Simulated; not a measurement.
# F4Mn2, r2SCANh: a self-consistent calculation at fixed positions

Program: an electronic-structure code (development build), plane waves with its own PAW datasets. The cell is a known structure type with other elements put in, at an estimated volume. It was generated, and needn't be a real material.

## Input

Lengths are in Å, energies in eV and positions fractional. Keys for the starting density, mixing and convergence are left out.

```yaml
crystal:
  lattice:
    - [4.764745, 0.0, 0.0]
    - [0.0, 4.764745, 0.0]
    - [0.0, 0.0, 3.209234]
  atoms:
    - { symbol: F, position: [0.305, 0.305, 0.0] }
    - { symbol: F, position: [0.195, 0.805, 0.5] }
    - { symbol: F, position: [0.695, 0.695, 0.0] }
    - { symbol: F, position: [0.805, 0.195, 0.5] }
    - { symbol: Mn, position: [0.0, 0.0, 0.0], spin: 4.5 }
    - { symbol: Mn, position: [0.5, 0.5, 0.5], spin: -4.5 }
kpoints:
  mp_grid: { grid: [2, 2, 3], shift: [0, 0, 0] }
magnetization:
  spin_polarized: true
scf:
  occupations: { method: methfessel_paxton, width: 0.0409 }
hamiltonian:
  pseudopotentials: { kind: paw }
  xc: r2scanh
basis:
  ecutwfc: 500
```

## Result

The hybrid ran on the mesh above. Its free energy and density were then corrected to a 4×4×6 mesh, by adding the change that an r2SCAN run showed between the two meshes.

- Free energy: -11051.4685 eV per cell, -1841.9114 eV per atom (its zero depends on the PAW datasets)
- Valence electrons: 58
- k-points at the start of the run: 6
- Spin: collinear
- Total spin moment of the cell: about 0.0 μB

Electrons near each atom are the smooth valence density's integral over a sphere (radii in Å: F 0.96, Mn 1.40). The spheres may overlap, only waves up to 11 Å⁻¹ are summed, and the values aren't ionic charges. The spin moments are the program's own, from other spheres that don't overlap.

| Atom | Electrons | Spin moment, μB |
|---|---|---|
| F 1 | 6.80 | -0.03 |
| F 2 | 6.80 | 0.03 |
| F 3 | 6.80 | -0.03 |
| F 4 | 6.80 | 0.03 |
| Mn 5 | 14.32 | 4.20 |
| Mn 6 | 14.32 | -4.20 |

Long-wave Fourier components of the smooth valence density, as its integral over the cell times exp(-iG·r), in electrons:

| h k l | d, Å | Re | Im |
|---|---|---|---|
| 1 1 0 | 3.369 | 24.6 | 0.00 |
| 1 -1 0 | 3.369 | 24.6 | 0.00 |
| 0 1 1 | 2.662 | 12.3 | 0.00 |
| 0 1 -1 | 2.662 | 12.3 | 0.00 |
| 1 0 1 | 2.662 | 12.3 | 0.00 |
| 1 0 -1 | 2.662 | 12.3 | 0.00 |
| 0 2 0 | 2.382 | 3.27 | 0.00 |
| 2 0 0 | 2.382 | 3.27 | 0.00 |
| 1 1 1 | 2.324 | -16.5 | 0.00 |
| 1 1 -1 | 2.324 | -16.5 | 0.00 |
| 1 -1 1 | 2.324 | 16.5 | 0.00 |
| 1 -1 -1 | 2.324 | 16.5 | 0.00 |
| 1 2 0 | 2.131 | 10.3 | 0.00 |
| 1 -2 0 | 2.131 | -10.3 | 0.00 |

This state isn't known to be the ground state.
